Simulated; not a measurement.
# Bi2Te4In2, r2SCAN: a self-consistent calculation at fixed positions

Program: an electronic-structure code (development build), plane waves with its own PAW datasets. The cell is a known structure type with other elements put in, then strained and with its atoms displaced. It was generated, and needn't be a real material.

## Input

Lengths are in Å, energies in eV and positions fractional. Keys for the starting density, mixing and convergence are left out.

```yaml
crystal:
  lattice:
    - [-4.107105, 4.148684, 3.509903]
    - [4.150421, -4.134473, 3.544243]
    - [4.147519, 4.174886, -3.493136]
  atoms:
    - { symbol: Bi, position: [0.248856, 0.254312, 0.00076] }
    - { symbol: Bi, position: [0.729205, 0.732972, 0.982712] }
    - { symbol: Te, position: [0.671399, 0.176406, 0.861676] }
    - { symbol: Te, position: [0.172352, 0.316705, 0.504608] }
    - { symbol: Te, position: [0.327207, 0.823226, 0.148083] }
    - { symbol: Te, position: [0.817062, 0.669024, 0.505396] }
    - { symbol: In, position: [0.764759, 0.249306, 0.515521] }
    - { symbol: In, position: [0.244533, 0.742684, 0.494049] }
kpoints:
  mp_grid: { grid: [4, 4, 3], shift: [0.5, 0.5, 0.5] }
magnetization:
  spin_polarized: false
scf:
  occupations: { method: fermi_dirac }
  lower_state_search: "off"
hamiltonian:
  pseudopotentials: { kind: paw }
  xc: r2scan
basis:
  ecutwfc: 500
```

## Result

- Free energy: -64025.2196 eV per cell, -8003.1524 eV per atom (its zero depends on the PAW datasets)
- Energy extrapolated to zero smearing: -64025.1388 eV per cell
- Valence electrons: 120
- k-points at the start of the run: 24
- Spin: not polarised

Electrons near each atom are the smooth valence density's integral over a sphere (radii in Å: Bi 1.40, Te 1.40, In 1.40). The spheres may overlap, only waves up to 11 Å⁻¹ are summed, and the values aren't ionic charges.

| Atom | Electrons |
|---|---|
| Bi 1 | 12.66 |
| Bi 2 | 12.66 |
| Te 3 | 14.13 |
| Te 4 | 14.18 |
| Te 5 | 14.13 |
| Te 6 | 14.14 |
| In 7 | 11.60 |
| In 8 | 11.55 |

Long-wave Fourier components of the smooth valence density, as its integral over the cell times exp(-iG·r), in electrons:

| h k l | d, Å | Re | Im |
|---|---|---|---|
| 0 0 1 | 5.905 | -7.50 | 2.27 |
| 1 -1 0 | 5.848 | -7.84 | 1.61 |
| 0 1 0 | 5.407 | -2.10 | -0.59 |
| 1 0 0 | 5.392 | -0.95 | 0.19 |
| 0 1 -1 | 5.371 | -0.60 | 0.50 |
| 1 0 -1 | 5.342 | -1.03 | -0.39 |
| 1 -1 1 | 4.162 | 11.0 | 1.10 |
| 1 -1 -1 | 4.149 | 10.0 | -1.72 |
| 1 1 -1 | 3.527 | 7.33 | 1.63 |
| 0 1 1 | 3.313 | 28.3 | -0.67 |
| 1 0 1 | 3.313 | -33.2 | 0.39 |
| 0 1 -2 | 3.288 | -26.2 | -2.12 |
| 1 -2 0 | 3.288 | -30.0 | 1.15 |
| 1 -2 1 | 3.283 | 30.1 | -2.17 |

This state isn't known to be the ground state.
